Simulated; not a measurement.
# Li2Tl2S6, HSE06: a self-consistent calculation at fixed positions

Program: an electronic-structure code (development build), plane waves with its own PAW datasets. The cell is a known structure type with other elements put in, at an estimated volume. It was generated, and needn't be a real material.

## Input

Lengths are in Å, energies in eV and positions fractional. Keys for the starting density, mixing and convergence are left out.

```yaml
crystal:
  lattice:
    - [5.824381, 3.671546, 0.0]
    - [5.824381, -3.671546, 0.0]
    - [3.977856, 0.0, -5.562012]
  atoms:
    - { symbol: Li, position: [0.2407, 0.7593, 0.0] }
    - { symbol: Li, position: [0.7593, 0.2407, 0.0] }
    - { symbol: Tl, position: [0.1539, 0.1539, 0.4194] }
    - { symbol: Tl, position: [0.8461, 0.8461, 0.5806] }
    - { symbol: S, position: [0.7788, 0.2212, 0.5] }
    - { symbol: S, position: [0.2212, 0.7788, 0.5] }
    - { symbol: S, position: [0.1978, 0.1978, 0.6739] }
    - { symbol: S, position: [0.8022, 0.8022, 0.3261] }
    - { symbol: S, position: [0.3192, 0.3192, 0.0615] }
    - { symbol: S, position: [0.6808, 0.6808, 0.9385] }
kpoints:
  mp_grid: { grid: [2, 2, 2], shift: [0, 0, 0] }
magnetization:
  spin_polarized: false
scf:
  occupations: { method: fermi_dirac }
hamiltonian:
  pseudopotentials: { kind: paw }
  xc: hse06
basis:
  ecutwfc: 420
```

## Result

The hybrid ran on the mesh above. Its free energy and density were then corrected to a 3×3×3 mesh, by adding the change that a PBE run showed between the two meshes.

- Free energy: -28710.0886 eV per cell, -2871.0089 eV per atom (its zero depends on the PAW datasets)
- Valence electrons: 68
- k-points at the start of the run: 6
- Spin: not polarised

Electrons near each atom are the smooth valence density's integral over a sphere (radii in Å: Li 1.40, Tl 1.40, S 1.32). The spheres may overlap, only waves up to 11 Å⁻¹ are summed, and the values aren't ionic charges.

| Atom | Electrons |
|---|---|
| Li 1 | 2.43 |
| Li 2 | 2.43 |
| Tl 3 | 12.42 |
| Tl 4 | 12.42 |
| S 5 | 5.52 |
| S 6 | 5.52 |
| S 7 | 5.51 |
| S 8 | 5.51 |
| S 9 | 5.53 |
| S 10 | 5.53 |

Long-wave Fourier components of the smooth valence density, as its integral over the cell times exp(-iG·r), in electrons:

| h k l | d, Å | Re | Im |
|---|---|---|---|
| 0 1 0 | 5.804 | 13.1 | 0.00 |
| 1 0 0 | 5.804 | 13.1 | 0.00 |
| 0 0 1 | 5.562 | -18.4 | 0.00 |
| 1 1 1 | 5.528 | -1.98 | 0.00 |
| 0 1 1 | 5.004 | -19.5 | 0.00 |
| 1 0 1 | 5.004 | -19.5 | 0.00 |
| 1 1 0 | 4.737 | -6.38 | 0.00 |
| 1 -1 0 | 3.671 | 19.8 | 0.00 |
| 0 1 -1 | 3.449 | -9.20 | 0.00 |
| 1 0 -1 | 3.449 | -9.20 | 0.00 |
| 1 2 1 | 3.432 | 16.2 | 0.00 |
| 2 1 1 | 3.432 | 16.2 | 0.00 |
| 1 1 2 | 3.419 | 19.8 | 0.00 |
| 1 -1 1 | 3.064 | -8.43 | 0.00 |

This state isn't known to be the ground state.
